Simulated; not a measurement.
# S8Al4Li4, PBE: a self-consistent calculation at fixed positions

Program: an electronic-structure code (development build), plane waves with its own PAW datasets. The cell is a known structure type with other elements put in, then strained and with its atoms displaced. It was generated, and needn't be a real material.

## Input

Lengths are in Å, energies in eV and positions fractional. Keys for the starting density, mixing and convergence are left out.

```yaml
crystal:
  lattice:
    - [6.776061, 0.123665, 0.082691]
    - [0.149819, 8.212523, 0.0144]
    - [0.079065, 0.011365, 6.295106]
  atoms:
    - { symbol: S, position: [0.061311, 0.097847, 0.613825] }
    - { symbol: S, position: [0.953928, 0.866116, 0.135992] }
    - { symbol: S, position: [0.461987, 0.600294, 0.155957] }
    - { symbol: S, position: [0.576842, 0.381972, 0.582949] }
    - { symbol: S, position: [0.376697, 0.138914, 0.151475] }
    - { symbol: S, position: [0.570357, 0.866033, 0.625399] }
    - { symbol: S, position: [0.110679, 0.621495, 0.553487] }
    - { symbol: S, position: [0.87069, 0.359866, 0.074677] }
    - { symbol: Al, position: [0.05694, 0.12768, 0.038199] }
    - { symbol: Al, position: [0.929237, 0.88633, 0.528218] }
    - { symbol: Al, position: [0.405774, 0.620222, 0.439685] }
    - { symbol: Al, position: [0.586145, 0.366378, 0.987177] }
    - { symbol: Li, position: [0.083958, 0.640983, 0.996448] }
    - { symbol: Li, position: [0.977494, 0.372028, 0.486486] }
    - { symbol: Li, position: [0.427319, 0.094834, 0.522316] }
    - { symbol: Li, position: [0.540231, 0.884103, 0.02206] }
kpoints:
  mp_grid: { grid: [3, 3, 3], shift: [0.0, 0.0, 0.5] }
magnetization:
  spin_polarized: false
scf:
  occupations: { method: fermi_dirac }
  lower_state_search: "off"
hamiltonian:
  pseudopotentials: { kind: paw }
  xc: pbe
basis:
  ecutwfc: 420
```

## Result

- Free energy: -10200.5628 eV per cell, -637.5352 eV per atom (its zero depends on the PAW datasets)
- Energy extrapolated to zero smearing: -10200.5628 eV per cell
- Valence electrons: 72
- k-points at the start of the run: 14
- Spin: not polarised

Electrons near each atom are the smooth valence density's integral over a sphere (radii in Å: S 1.32, Al 1.40, Li 1.40). The spheres may overlap, only waves up to 11 Å⁻¹ are summed, and the values aren't ionic charges.

| Atom | Electrons |
|---|---|
| S 1 | 5.46 |
| S 2 | 5.37 |
| S 3 | 5.71 |
| S 4 | 5.28 |
| S 5 | 5.35 |
| S 6 | 5.32 |
| S 7 | 5.49 |
| S 8 | 5.56 |
| Al 9 | 2.12 |
| Al 10 | 2.24 |
| Al 11 | 3.05 |
| Al 12 | 2.33 |
| Li 13 | 2.67 |
| Li 14 | 2.70 |
| Li 15 | 2.97 |
| Li 16 | 2.61 |

Long-wave Fourier components of the smooth valence density, as the integral over the cell of the density times exp(-iG·r), in electrons:

| h k l | d, Å | Re | Im |
|---|---|---|---|
| 0 1 0 | 8.208 | 0.22 | 0.08 |
| 1 0 0 | 6.771 | -0.58 | -1.57 |
| 0 0 1 | 6.294 | -3.09 | -4.10 |
| 1 1 0 | 5.319 | 2.80 | -1.80 |
| 1 -1 0 | 5.132 | -0.11 | -1.64 |
| 0 1 1 | 5.002 | 0.55 | 2.02 |
| 0 1 -1 | 4.988 | -0.41 | -1.85 |
| 1 0 1 | 4.668 | -0.93 | 3.23 |
| 1 0 -1 | 4.554 | 2.33 | 1.87 |
| 1 1 1 | 4.106 | 1.16 | -2.79 |
| 0 2 0 | 4.104 | 1.46 | 0.46 |
| 1 1 -1 | 4.021 | -0.19 | -0.57 |
| 1 -1 1 | 4.011 | -1.97 | -3.36 |
| 1 -1 -1 | 3.945 | 2.37 | 0.77 |

This state isn't known to be the ground state.
